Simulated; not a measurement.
# Sb2Be2K2, PBEsol: a self-consistent calculation at fixed positions

Program: an electronic-structure code (development build), plane waves with its own PAW datasets. The cell is a known structure type with other elements put in, at an estimated volume. It was generated, and needn't be a real material.

## Input

Lengths are in Å, energies in eV and positions fractional. Keys for the starting density, mixing and convergence are left out.

```yaml
crystal:
  lattice:
    - [4.512151, 0.0, 0.0]
    - [-2.256075, 3.907638, 0.0]
    - [0.0, 0.0, 10.147984]
  atoms:
    - { symbol: Sb, position: [0.3333, 0.6667, 0.25] }
    - { symbol: Sb, position: [0.6666, 0.3333, 0.75] }
    - { symbol: Be, position: [0.3333, 0.6667, 0.75] }
    - { symbol: Be, position: [0.6666, 0.3333, 0.25] }
    - { symbol: K, position: [0.0, 0.0, 0.0] }
    - { symbol: K, position: [0.0, 0.0, 0.5] }
kpoints:
  mp_grid: { grid: [5, 5, 2], shift: [0.0, 0.0, 0.5] }
magnetization:
  spin_polarized: false
scf:
  occupations: { method: fermi_dirac }
  lower_state_search: "off"
hamiltonian:
  pseudopotentials: { kind: paw }
  xc: pbesol
basis:
  ecutwfc: 420
```

## Result

- Free energy: -16029.6315 eV per cell, -2671.6053 eV per atom (its zero depends on the PAW datasets)
- Energy extrapolated to zero smearing: -16029.6312 eV per cell
- Valence electrons: 52
- k-points at the start of the run: 9
- Spin: not polarised

Electrons near each atom are the smooth valence density's integral over a sphere (radii in Å: Sb 1.40, Be 1.31, K 1.40). The spheres may overlap, only waves up to 11 Å⁻¹ are summed, and the values aren't ionic charges.

| Atom | Electrons |
|---|---|
| Sb 1 | 13.16 |
| Sb 2 | 13.16 |
| Be 3 | 1.46 |
| Be 4 | 1.46 |
| K 5 | 7.83 |
| K 6 | 7.83 |

Long-wave Fourier components of the smooth valence density, as its integral over the cell times exp(-iG·r), in electrons:

| h k l | d, Å | Re | Im |
|---|---|---|---|
| 0 0 2 | 5.074 | -13.0 | 0.00 |
| 0 1 0 | 3.908 | 0.61 | 0.00 |
| 1 0 0 | 3.908 | 0.60 | 0.00 |
| 1 -1 0 | 3.908 | 0.60 | 0.00 |
| 0 1 1 | 3.647 | 16.6 | 0.00 |
| 0 1 -1 | 3.647 | -16.6 | 0.00 |
| 1 0 1 | 3.647 | -16.6 | -0.01 |
| 1 0 -1 | 3.647 | 16.6 | 0.01 |
| 1 -1 1 | 3.647 | 16.6 | 0.01 |
| 1 -1 -1 | 3.647 | -16.6 | -0.01 |
| 0 1 2 | 3.096 | 20.0 | 0.00 |
| 0 1 -2 | 3.096 | 20.0 | 0.00 |
| 1 0 2 | 3.096 | 20.0 | 0.00 |
| 1 0 -2 | 3.096 | 20.0 | 0.00 |

This state isn't known to be the ground state.
